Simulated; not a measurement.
# I2, a composed functional: a self-consistent calculation at fixed positions

Program: an electronic-structure code (development build), plane waves with its own PAW datasets. The system is an isolated atom, molecule or cluster in a periodic box.

## Input

Lengths are in Å, energies in eV and positions fractional. Keys for the starting density, mixing and convergence are left out.

```yaml
crystal:
  lattice:
    - [11.033399, 0.0, 0.0]
    - [0.0, 14.00079, 0.0]
    - [0.0, 0.0, 9.082874]
  atoms:
    - { symbol: I, position: [0.704328, 0.991619, 0.764551] }
    - { symbol: I, position: [0.63781, 0.205091, 0.726783] }
kpoints:
  mp_grid: { grid: [1, 1, 1], shift: [0.0, 0.0, 0.0] }
magnetization:
  spin_polarized: false
scf:
  occupations: { method: fermi_dirac }
  lower_state_search: "off"
hamiltonian:
  pseudopotentials: { kind: paw }
  xc: { exchange: rpbe, correlation: lda }
basis:
  ecutwfc: 420
```

## Result

- Free energy: -15165.8389 eV per cell, -7582.9194 eV per atom (its zero depends on the PAW datasets)
- Energy extrapolated to zero smearing: -15165.8168 eV per cell
- Valence electrons: 34
- k-points at the start of the run: 1
- Spin: not polarised

Electrons near each atom are the smooth valence density's integral over a sphere (radii in Å: I 1.40). The spheres may overlap, only waves up to 11 Å⁻¹ are summed, and the values aren't ionic charges.

| Atom | Electrons |
|---|---|
| I 1 | 14.90 |
| I 2 | 14.90 |

Long-wave Fourier components of the smooth valence density, as its integral over the cell times exp(-iG·r), in electrons:

| h k l | d, Å | Re | Im |
|---|---|---|---|
| 0 1 0 | 14.001 | 21.1 | -15.0 |
| 1 0 0 | 11.033 | -15.1 | 27.9 |
| 0 0 1 | 9.083 | -0.86 | 31.4 |
| 1 1 0 | 8.666 | 3.43 | 28.0 |
| 1 -1 0 | 8.666 | -18.1 | 8.91 |
| 0 1 1 | 7.620 | 14.6 | 21.8 |
| 0 1 -1 | 7.620 | -13.1 | -17.4 |
| 1 0 1 | 7.012 | -24.8 | -14.3 |
| 1 0 -1 | 7.012 | 26.9 | 13.6 |
| 0 2 0 | 7.000 | 2.31 | -6.63 |
| 1 1 1 | 6.270 | -27.6 | 2.62 |
| 1 1 -1 | 6.270 | 24.4 | -3.67 |
| 1 -1 1 | 6.270 | -6.70 | -14.6 |
| 1 -1 -1 | 6.270 | 9.96 | 18.9 |

This state isn't known to be the ground state.
